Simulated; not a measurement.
# Ge2EuCu2, PBE: a self-consistent calculation at fixed positions

Program: an electronic-structure code (development build), plane waves with its own PAW datasets. The cell is a known structure type with other elements put in, at an estimated volume. It was generated, and needn't be a real material.

## Input

Lengths are in Å, energies in eV and positions fractional. Keys for the starting density, mixing and convergence are left out.

```yaml
crystal:
  lattice:
    - [0.0, 4.17760181, 0.0]
    - [4.17760181, 0.0, 0.0]
    - [2.0888014, 2.0888014, -5.17029963]
  atoms:
    - { symbol: Ge, position: [0.384, 0.384, 0.232] }
    - { symbol: Ge, position: [0.616, 0.616, 0.768] }
    - { symbol: Eu, position: [0.0, 0.0, 0.0], spin: 7, spin_axis: [-0.49999, -0.86603, 0.0] }
    - { symbol: Cu, position: [0.75, 0.25, 0.5], spin: 1, spin_axis: [1.0, 1.0e-05, 0.0] }
    - { symbol: Cu, position: [0.25, 0.75, 0.5], spin: 1, spin_axis: [-0.50002, 0.86602, 0.0] }
kpoints:
  mp_grid: { grid: [5, 5, 4], shift: [0.0, 0.0, 0.5] }
magnetization:
  noncollinear: true
  spin_orbit: false
scf:
  occupations: { method: gaussian, width: 0.0115 }
hamiltonian:
  pseudopotentials: { kind: paw }
  xc: pbe
basis:
  ecutwfc: 420
```

## Result

- Free energy: -30608.9685 eV per cell, -6121.7937 eV per atom (its zero depends on the PAW datasets)
- Energy extrapolated to zero smearing: -30608.9683 eV per cell
- Valence electrons: 83
- k-points at the start of the run: 30
- Spin: spinor wavefunctions
- Total spin moment of the cell: about (-3.4, -5.9, 0.0) μB

Electrons near each atom are the smooth valence density's integral over a sphere (radii in Å: Ge 1.40, Eu 1.40, Cu 1.40). The spheres may overlap, only waves up to 11 Å⁻¹ are summed, and the values aren't ionic charges. The spin moments are the program's own, under a smooth weight round each atom that overlaps its neighbours', so an atom can show some of a neighbour's spin and they needn't add up to the total.

| Atom | Electrons | Spin moment (x, y, z), μB |
|---|---|---|
| Ge 1 | 13.27 | 0.00, 0.01, 0.00 |
| Ge 2 | 13.27 | 0.00, 0.01, 0.00 |
| Eu 3 | 14.78 | -3.15, -5.46, 0.00 |
| Cu 4 | 18.70 | 0.00, 0.00, 0.00 |
| Cu 5 | 18.70 | 0.00, 0.00, 0.00 |

Long-wave Fourier components of the smooth valence density, as its integral over the cell times exp(-iG·r), in electrons:

| h k l | d, Å | Re | Im |
|---|---|---|---|
| 0 0 1 | 5.170 | -18.1 | 0.00 |
| 0 1 0 | 3.873 | -4.68 | 0.00 |
| 0 1 1 | 3.873 | -4.67 | 0.00 |
| 1 0 0 | 3.873 | -4.68 | 0.00 |
| 1 0 1 | 3.873 | -4.67 | 0.00 |
| 1 1 1 | 2.954 | -0.24 | 0.00 |
| 1 -1 0 | 2.954 | -0.24 | 0.00 |
| 1 0 -1 | 2.659 | 19.0 | 0.00 |
| 0 1 2 | 2.659 | 19.0 | 0.00 |
| 0 1 -1 | 2.659 | 19.0 | 0.00 |
| 1 0 2 | 2.659 | 19.0 | 0.00 |
| 0 0 2 | 2.585 | 18.1 | 0.00 |
| 1 1 0 | 2.565 | 37.1 | 0.00 |
| 1 1 2 | 2.565 | 37.1 | 0.00 |

This state isn't known to be the ground state.
